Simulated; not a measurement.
# N, r2SCAN: a self-consistent calculation at fixed positions

Program: an electronic-structure code (development build), plane waves with its own PAW datasets. The system is an isolated atom, molecule or cluster in a periodic box.

## Input

Lengths are in Å, energies in eV and positions fractional. Keys for the starting density, mixing and convergence are left out.

```yaml
crystal:
  lattice:
    - [7.13807, 0.0, 0.0]
    - [0.0, 7.13807, 0.0]
    - [0.0, 0.0, 7.13807]
  atoms:
    - { symbol: "N", position: [0.5, 0.5, 0.5], spin: 3.0 }
kpoints:
  mp_grid: { grid: [1, 1, 1], shift: [0.0, 0.0, 0.0] }
magnetization:
  spin_polarized: true
scf:
  occupations: { method: fermi_dirac }
hamiltonian:
  pseudopotentials: { kind: paw }
  xc: r2scan
basis:
  ecutwfc: 500
```

## Result

- Free energy: -380.0210 eV per cell, -380.0210 eV per atom (its zero depends on the PAW datasets)
- Energy extrapolated to zero smearing: -380.0210 eV per cell
- Valence electrons: 5
- k-points at the start of the run: 1
- Spin: collinear
- Total spin moment of the cell: about 3.0 μB

Electrons near each atom are the smooth valence density's integral over a sphere (radii in Å: N 1.02). The spheres may overlap, only waves up to 11 Å⁻¹ are summed, and the values aren't ionic charges. The spin moments are the program's own, from other spheres that don't overlap.

| Atom | Electrons | Spin moment, μB |
|---|---|---|
| N 1 | 4.05 | 3.00 |

Long-wave Fourier components of the smooth valence density, as its integral over the cell times exp(-iG·r), in electrons:

| h k l | d, Å | Re | Im |
|---|---|---|---|
| 0 0 1 | 7.138 | -4.59 | 0.00 |
| 0 1 0 | 7.138 | -4.59 | 0.00 |
| 1 0 0 | 7.138 | -4.59 | 0.00 |
| 0 1 1 | 5.047 | 4.22 | 0.00 |
| 0 1 -1 | 5.047 | 4.22 | 0.00 |
| 1 0 1 | 5.047 | 4.22 | 0.00 |
| 1 0 -1 | 5.047 | 4.22 | 0.00 |
| 1 1 0 | 5.047 | 4.22 | 0.00 |
| 1 -1 0 | 5.047 | 4.22 | 0.00 |
| 1 1 1 | 4.121 | -3.89 | 0.00 |
| 1 1 -1 | 4.121 | -3.89 | 0.00 |
| 1 -1 1 | 4.121 | -3.89 | 0.00 |
| 1 -1 -1 | 4.121 | -3.89 | 0.00 |
| 0 0 2 | 3.569 | 3.59 | 0.00 |

This state isn't known to be the ground state.
